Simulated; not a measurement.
# C2OH2, PBE: a self-consistent calculation at fixed positions

Program: an electronic-structure code (development build), plane waves with its own PAW datasets. The system is an isolated atom, molecule or cluster in a periodic box.

## Input

Lengths are in Å, energies in eV and positions fractional. Keys for the starting density, mixing and convergence are left out.

```yaml
crystal:
  lattice:
    - [11.283113, 0.0, 0.0]
    - [0.0, 10.186464, 0.0]
    - [0.0, 0.0, 9.436573]
  atoms:
    - { symbol: C, position: [0.544687559, 0.548860053, 0.524482385] }
    - { symbol: O, position: [0.632583197, 0.593028016, 0.560687417] }
    - { symbol: C, position: [0.435225442, 0.502967082, 0.458422714] }
    - { symbol: H, position: [0.367416803, 0.569929798, 0.439312583] }
    - { symbol: H, position: [0.43809529, 0.406971984, 0.458241289] }
kpoints:
  mp_grid: { grid: [1, 1, 1], shift: [0.0, 0.0, 0.0] }
magnetization:
  spin_polarized: false
scf:
  occupations: { method: cold, width: 0.0143 }
  lower_state_search: "off"
hamiltonian:
  pseudopotentials: { kind: paw }
  xc: pbe
basis:
  ecutwfc: 420
```

## Result

- Free energy: -1098.5757 eV per cell, -219.7151 eV per atom (its zero depends on the PAW datasets)
- Energy extrapolated to zero smearing: -1098.5757 eV per cell
- Valence electrons: 16
- k-points at the start of the run: 1
- Spin: not polarised

Electrons near each atom are the smooth valence density's integral over a sphere (radii in Å: C 1.06, O 0.95, H 0.66). The spheres may overlap, only waves up to 11 Å⁻¹ are summed, and the values aren't ionic charges.

| Atom | Electrons |
|---|---|
| C 1 | 5.09 |
| O 2 | 6.00 |
| C 3 | 4.53 |
| H 4 | 0.90 |
| H 5 | 1.01 |

Long-wave Fourier components of the smooth valence density, as its integral over the cell times exp(-iG·r), in electrons:

| h k l | d, Å | Re | Im |
|---|---|---|---|
| 1 0 0 | 11.283 | -12.7 | 2.83 |
| 0 1 0 | 10.187 | -14.0 | 4.33 |
| 0 0 1 | 9.437 | -14.5 | 1.17 |
| 1 1 0 | 7.561 | 8.60 | -5.12 |
| 1 -1 0 | 7.561 | 13.7 | 0.93 |
| 1 0 1 | 7.239 | 9.08 | -3.13 |
| 1 0 -1 | 7.239 | 13.9 | -1.94 |
| 0 1 1 | 6.923 | 11.4 | -4.72 |
| 0 1 -1 | 6.923 | 14.0 | -3.07 |
| 1 1 1 | 5.901 | -4.88 | 4.02 |
| 1 1 -1 | 5.901 | -10.8 | 5.18 |
| 1 -1 1 | 5.901 | -11.3 | 0.49 |
| 1 -1 -1 | 5.901 | -13.6 | -2.18 |
| 2 0 0 | 5.642 | 5.15 | -3.16 |

This state isn't known to be the ground state.
